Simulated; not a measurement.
# SrZn3Tl2, a composed functional: a self-consistent calculation at fixed positions

Program: an electronic-structure code (development build), plane waves with its own PAW datasets. The cell is a known structure type with other elements put in, at an estimated volume. It was generated, and needn't be a real material.

## Input

Lengths are in Å, energies in eV and positions fractional. Keys for the starting density, mixing and convergence are left out.

```yaml
crystal:
  lattice:
    - [6.052098, 0.0, 0.0]
    - [-3.026049, 5.241276, 0.0]
    - [0.0, 0.0, 4.161519]
  atoms:
    - { symbol: Sr, position: [0.0, 0.0, 0.0] }
    - { symbol: Zn, position: [0.5, 0.0, 0.5] }
    - { symbol: Zn, position: [0.5, 0.5, 0.5] }
    - { symbol: Zn, position: [0.0, 0.5, 0.5] }
    - { symbol: Tl, position: [0.66667, 0.33333, 0.0] }
    - { symbol: Tl, position: [0.33333, 0.66667, 0.0] }
kpoints:
  mp_grid: { grid: [4, 4, 4], shift: [0.0, 0.0, 0.0] }
magnetization:
  spin_polarized: false
scf:
  occupations: { method: fermi_dirac }
  lower_state_search: "off"
hamiltonian:
  pseudopotentials: { kind: paw }
  xc: { exchange: b88, correlation: pbe }
basis:
  ecutwfc: 420
```

## Result

- Free energy: -36515.7814 eV per cell, -6085.9636 eV per atom (its zero depends on the PAW datasets)
- Energy extrapolated to zero smearing: -36515.7551 eV per cell
- Valence electrons: 72
- k-points at the start of the run: 12
- Spin: not polarised

Electrons near each atom are the smooth valence density's integral over a sphere (radii in Å: Sr 1.40, Zn 1.40, Tl 1.40). The spheres may overlap, only waves up to 11 Å⁻¹ are summed, and the values aren't ionic charges.

| Atom | Electrons |
|---|---|
| Sr 1 | 8.05 |
| Zn 2 | 11.26 |
| Zn 3 | 11.26 |
| Zn 4 | 11.26 |
| Tl 5 | 11.54 |
| Tl 6 | 11.54 |

Long-wave Fourier components of the smooth valence density, as its integral over the cell times exp(-iG·r), in electrons:

| h k l | d, Å | Re | Im |
|---|---|---|---|
| 1 0 0 | 5.241 | -13.5 | 0.00 |
| 1 -1 0 | 5.241 | -13.5 | 0.00 |
| 0 1 0 | 5.241 | -13.5 | 0.00 |
| 0 0 1 | 4.162 | -4.84 | 0.00 |
| 0 1 1 | 3.259 | 6.33 | 0.00 |
| 0 1 -1 | 3.259 | 6.33 | 0.00 |
| 1 0 1 | 3.259 | 6.33 | 0.00 |
| 1 0 -1 | 3.259 | 6.33 | 0.00 |
| 1 -1 1 | 3.259 | 6.33 | 0.00 |
| 1 -1 -1 | 3.259 | 6.33 | 0.00 |
| 1 1 0 | 3.026 | 10.0 | 0.00 |
| 1 -2 0 | 3.026 | 10.0 | 0.00 |
| 2 -1 0 | 3.026 | 10.0 | 0.00 |
| 2 0 0 | 2.621 | 21.2 | 0.00 |

This state isn't known to be the ground state.
